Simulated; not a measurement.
# K3Cd3O18N9, r2SCAN: a self-consistent calculation at fixed positions

Program: an electronic-structure code (development build), plane waves with its own PAW datasets. The cell is a slab in vacuum. It was generated, and needn't be a real material.

## Input

Lengths are in Å, energies in eV and positions fractional. Keys for the starting density, mixing and convergence are left out.

```yaml
crystal:
  lattice:
    - [5.225938, 0.0, 0.0]
    - [-0.033341, 5.25195, 0.0]
    - [0.0, 0.0, 31.47116676]
  atoms:
    - { symbol: K, position: [0.633202, 0.616135, 0.39059893] }
    - { symbol: K, position: [0.616385, 0.637776, 0.55531459] }
    - { symbol: K, position: [0.604003, 0.619168, 0.72346091] }
    - { symbol: Cd, position: [0.1109, 0.105115, 0.30100547] }
    - { symbol: Cd, position: [0.087928, 0.103028, 0.46855163] }
    - { symbol: Cd, position: [0.07788, 0.08942, 0.63270264] }
    - { symbol: O, position: [0.913564, 0.162181, 0.39607051] }
    - { symbol: O, position: [0.910728, 0.149825, 0.56097195] }
    - { symbol: O, position: [0.885823, 0.138818, 0.72991151] }
    - { symbol: O, position: [0.688409, 0.922698, 0.310527] }
    - { symbol: O, position: [0.657335, 0.915911, 0.47958859] }
    - { symbol: O, position: [0.646925, 0.927537, 0.64181799] }
    - { symbol: O, position: [0.161951, 0.697679, 0.27008849] }
    - { symbol: O, position: [0.146423, 0.667907, 0.43616112] }
    - { symbol: O, position: [0.119623, 0.681245, 0.60332751] }
    - { symbol: "N", position: [0.113348, 0.173607, 0.37795547] }
    - { symbol: "N", position: [0.104816, 0.142723, 0.54460457] }
    - { symbol: "N", position: [0.077345, 0.154326, 0.70988123] }
    - { symbol: "N", position: [0.552698, 0.1246, 0.31129837] }
    - { symbol: "N", position: [0.550431, 0.120731, 0.47693476] }
    - { symbol: "N", position: [0.523641, 0.114346, 0.64408203] }
    - { symbol: "N", position: [0.16242, 0.565739, 0.3025974] }
    - { symbol: "N", position: [0.161057, 0.552846, 0.46988127] }
    - { symbol: "N", position: [0.13427, 0.549733, 0.63990913] }
    - { symbol: O, position: [0.310464, 0.161138, 0.39666247] }
    - { symbol: O, position: [0.323417, 0.164326, 0.56299374] }
    - { symbol: O, position: [0.278646, 0.150186, 0.72971206] }
    - { symbol: O, position: [0.665472, 0.323774, 0.30956528] }
    - { symbol: O, position: [0.674278, 0.303306, 0.47585465] }
    - { symbol: O, position: [0.658045, 0.308462, 0.644215] }
    - { symbol: O, position: [0.168999, 0.660977, 0.33640316] }
    - { symbol: O, position: [0.148678, 0.684812, 0.50394932] }
    - { symbol: O, position: [0.124435, 0.685361, 0.66824605] }
kpoints:
  mp_grid: { grid: [4, 4, 1], shift: [0.0, 0.0, 0.0] }
magnetization:
  spin_polarized: false
scf:
  occupations: { method: fermi_dirac }
  lower_state_search: "off"
hamiltonian:
  pseudopotentials: { kind: paw }
  xc: r2scan
efield:
  axis: 3
  dipole_correction: true
basis:
  ecutwfc: 500
```

## Result

- Free energy: -43102.0693 eV per cell, -1306.1233 eV per atom (its zero depends on the PAW datasets)
- Energy extrapolated to zero smearing: -43102.0610 eV per cell
- Valence electrons: 240
- k-points at the start of the run: 10
- Spin: not polarised

Electrons near each atom are the smooth valence density's integral over a sphere (radii in Å: K 1.40, Cd 1.40, O 0.95, N 1.02). The spheres may overlap, only waves up to 11 Å⁻¹ are summed, and the values aren't ionic charges.

| Atom | Electrons |
|---|---|
| K 1 | 7.80 |
| K 2 | 7.80 |
| K 3 | 7.78 |
| Cd 4 | 18.58 |
| Cd 5 | 18.63 |
| Cd 6 | 18.65 |
| O 7 | 6.13 |
| O 8 | 6.24 |
| O 9 | 6.13 |
| O 10 | 5.92 |
| O 11 | 6.07 |
| O 12 | 6.16 |
| O 13 | 6.00 |
| O 14 | 6.04 |
| O 15 | 5.84 |
| N 16 | 6.54 |
| N 17 | 6.42 |
| N 18 | 6.42 |
| N 19 | 6.15 |
| N 20 | 6.58 |
| N 21 | 6.40 |
| N 22 | 6.39 |
| N 23 | 6.05 |
| N 24 | 6.19 |
| O 25 | 6.12 |
| O 26 | 5.91 |
| O 27 | 6.04 |
| O 28 | 6.07 |
| O 29 | 6.22 |
| O 30 | 6.03 |
| O 31 | 6.14 |
| O 32 | 5.91 |
| O 33 | 6.23 |

Long-wave Fourier components of the smooth valence density, as its integral over the cell times exp(-iG·r), in electrons:

| h k l | d, Å | Re | Im |
|---|---|---|---|
| 0 0 1 | 31.471 | -154 | -1.01 |
| 0 0 2 | 15.736 | 0.76 | -0.35 |
| 0 0 3 | 10.490 | 53.5 | 4.62 |
| 0 0 4 | 7.868 | 0.59 | -0.96 |
| 0 0 5 | 6.294 | -44.0 | -22.6 |
| 0 1 0 | 5.252 | 43.8 | -35.1 |
| 0 0 6 | 5.245 | 21.1 | 49.9 |
| 1 0 0 | 5.226 | 43.7 | -32.0 |
| 0 1 1 | 5.180 | -25.9 | 24.3 |
| 0 1 -1 | 5.180 | -30.8 | 21.1 |
| 1 0 1 | 5.155 | -37.1 | 16.3 |
| 1 0 -1 | 5.155 | -19.8 | 23.1 |
| 0 1 2 | 4.982 | 2.84 | -4.07 |
| 0 1 -2 | 4.982 | -2.18 | 3.56 |

This state isn't known to be the ground state.
